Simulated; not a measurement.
# Yb3LaP4, PBE: a self-consistent calculation at fixed positions

Program: an electronic-structure code (development build), plane waves with its own PAW datasets. The cell is a crystal's, with a point defect. It was generated, and needn't be a real material.

## Input

Lengths are in Å, energies in eV and positions fractional. Keys for the starting density, mixing and convergence are left out.

```yaml
crystal:
  lattice:
    - [-2.741113, -0.013018, 2.765767]
    - [2.703764, -5.52526, 2.754453]
    - [2.690147, 5.485607, 2.688764]
  atoms:
    - { symbol: Yb, position: [0.985855, 0.246484, 0.809924] }
    - { symbol: La, position: [0.938405, 0.722467, 0.241708] }
    - { symbol: Yb, position: [0.538442, 0.253824, 0.250538] }
    - { symbol: Yb, position: [0.525508, 0.769198, 0.757751] }
    - { symbol: P, position: [0.023919, 0.995206, 0.986345] }
    - { symbol: P, position: [0.932342, 0.490716, 0.455342] }
    - { symbol: P, position: [0.523772, 0.960121, 0.537108] }
    - { symbol: P, position: [0.455176, 0.481088, 0.960198] }
kpoints:
  mp_grid: { grid: [5, 3, 3], shift: [0.0, 0.5, 0.0] }
magnetization:
  spin_polarized: false
scf:
  occupations: { method: fermi_dirac }
  lower_state_search: "off"
hamiltonian:
  pseudopotentials: { kind: paw }
  xc: pbe
basis:
  ecutwfc: 420
```

## Result

- Free energy: -50663.0486 eV per cell, -6332.8811 eV per atom (its zero depends on the PAW datasets)
- Energy extrapolated to zero smearing: -50662.8341 eV per cell
- Valence electrons: 103
- k-points at the start of the run: 23
- Spin: not polarised

Electrons near each atom are the smooth valence density's integral over a sphere (radii in Å: Yb 1.40, La 1.40, P 1.39). The spheres may overlap, only waves up to 11 Å⁻¹ are summed, and the values aren't ionic charges.

| Atom | Electrons |
|---|---|
| Yb 1 | 22.39 |
| La 2 | 8.55 |
| Yb 3 | 22.26 |
| Yb 4 | 22.41 |
| P 5 | 4.87 |
| P 6 | 4.89 |
| P 7 | 4.82 |
| P 8 | 4.89 |

Long-wave Fourier components of the smooth valence density, as its integral over the cell times exp(-iG·r), in electrons:

| h k l | d, Å | Re | Im |
|---|---|---|---|
| 0 1 0 | 6.320 | 1.00 | -12.9 |
| 0 0 1 | 6.259 | 9.50 | 12.8 |
| 0 1 -1 | 5.505 | 15.1 | -13.5 |
| 1 0 0 | 3.894 | -12.7 | 11.8 |
| 0 1 1 | 3.831 | -13.9 | -1.32 |
| 1 1 0 | 3.332 | -0.76 | -13.9 |
| 0 2 -1 | 3.323 | -2.47 | 9.71 |
| 1 0 1 | 3.312 | 8.28 | 8.45 |
| 1 0 -1 | 3.301 | 3.99 | -11.4 |
| 1 -1 0 | 3.299 | -2.90 | 13.1 |
| 0 1 -2 | 3.297 | -12.1 | 10.8 |
| 1 1 -1 | 3.189 | -43.6 | -0.79 |
| 1 -1 1 | 3.169 | -46.5 | 9.91 |
| 0 2 0 | 3.160 | -46.4 | 4.53 |

This state isn't known to be the ground state.
